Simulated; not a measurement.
# RhLiO2, a composed functional: a self-consistent calculation at fixed positions

Program: an electronic-structure code (development build), plane waves with its own PAW datasets. The cell is strained, with displaced atoms. It was generated, and needn't be a real material.

## Input

Lengths are in Å, energies in eV and positions fractional. Keys for the starting density, mixing and convergence are left out.

```yaml
crystal:
  lattice:
    - [2.932087, 0.090404, -0.037261]
    - [-1.387751, 2.452113, -0.030623]
    - [-1.498757, 0.697469, 4.628968]
  atoms:
    - { symbol: Rh, position: [0.948999, 0.997068, 0.999974], spin: 1.0 }
    - { symbol: Li, position: [0.476673, 0.494506, 0.492299] }
    - { symbol: O, position: [0.274493, 0.772911, 0.760834] }
    - { symbol: O, position: [0.734839, 0.238433, 0.2391] }
kpoints:
  mp_grid: { grid: [4, 4, 2], shift: [0, 0, 0] }
magnetization:
  spin_polarized: true
scf:
  occupations: { method: fermi_dirac, width: 0.0554 }
hamiltonian:
  pseudopotentials: { kind: paw }
  xc:
    exchange: hjs_pbesol
    correlation: pbesol
    exx: { coeff: 0.163, omega: 0.179 }
basis:
  ecutwfc: 420
```

## Result

The hybrid ran on the mesh above. Its free energy and density were then corrected to a 7×7×4 mesh, by adding the change that a PBEsol run showed between the two meshes.

- Free energy: -7678.4918 eV per cell, -1919.6229 eV per atom (its zero depends on the PAW datasets)
- Valence electrons: 32
- k-points at the start of the run: 20
- Spin: collinear, with every site's spin moment under 0.01 μB

Electrons near each atom are the smooth valence density's integral over a sphere (radii in Å: Rh 1.40, Li 1.40, O 0.95). The spheres may overlap, only waves up to 11 Å⁻¹ are summed, and the values aren't ionic charges.

| Atom | Electrons |
|---|---|
| Rh 1 | 17.19 |
| Li 2 | 3.65 |
| O 3 | 5.80 |
| O 4 | 5.80 |

Long-wave Fourier components of the smooth valence density, as the integral over the cell of the density times exp(-iG·r), in electrons:

| h k l | d, Å | Re | Im |
|---|---|---|---|
| 0 0 1 | 4.623 | 12.0 | -0.10 |
| 1 0 0 | 2.532 | 5.98 | 2.60 |
| 0 1 0 | 2.469 | 7.99 | 0.06 |
| 1 0 -1 | 2.463 | 2.39 | 3.20 |
| 1 -1 -1 | 2.422 | 6.21 | 2.42 |
| 0 1 1 | 2.318 | 2.73 | 0.55 |
| 1 -1 0 | 2.317 | 2.24 | 2.59 |
| 0 0 2 | 2.312 | 2.73 | 0.15 |
| 0 1 -1 | 2.061 | 14.7 | -0.11 |
| 1 0 1 | 2.038 | 14.0 | 2.28 |
| 1 -1 -2 | 2.007 | 13.9 | 2.06 |
| 1 0 -2 | 1.935 | 4.62 | 1.95 |
| 1 -1 1 | 1.839 | 3.78 | 1.51 |
| 0 1 2 | 1.820 | 3.13 | -0.03 |

This state isn't known to be the ground state.
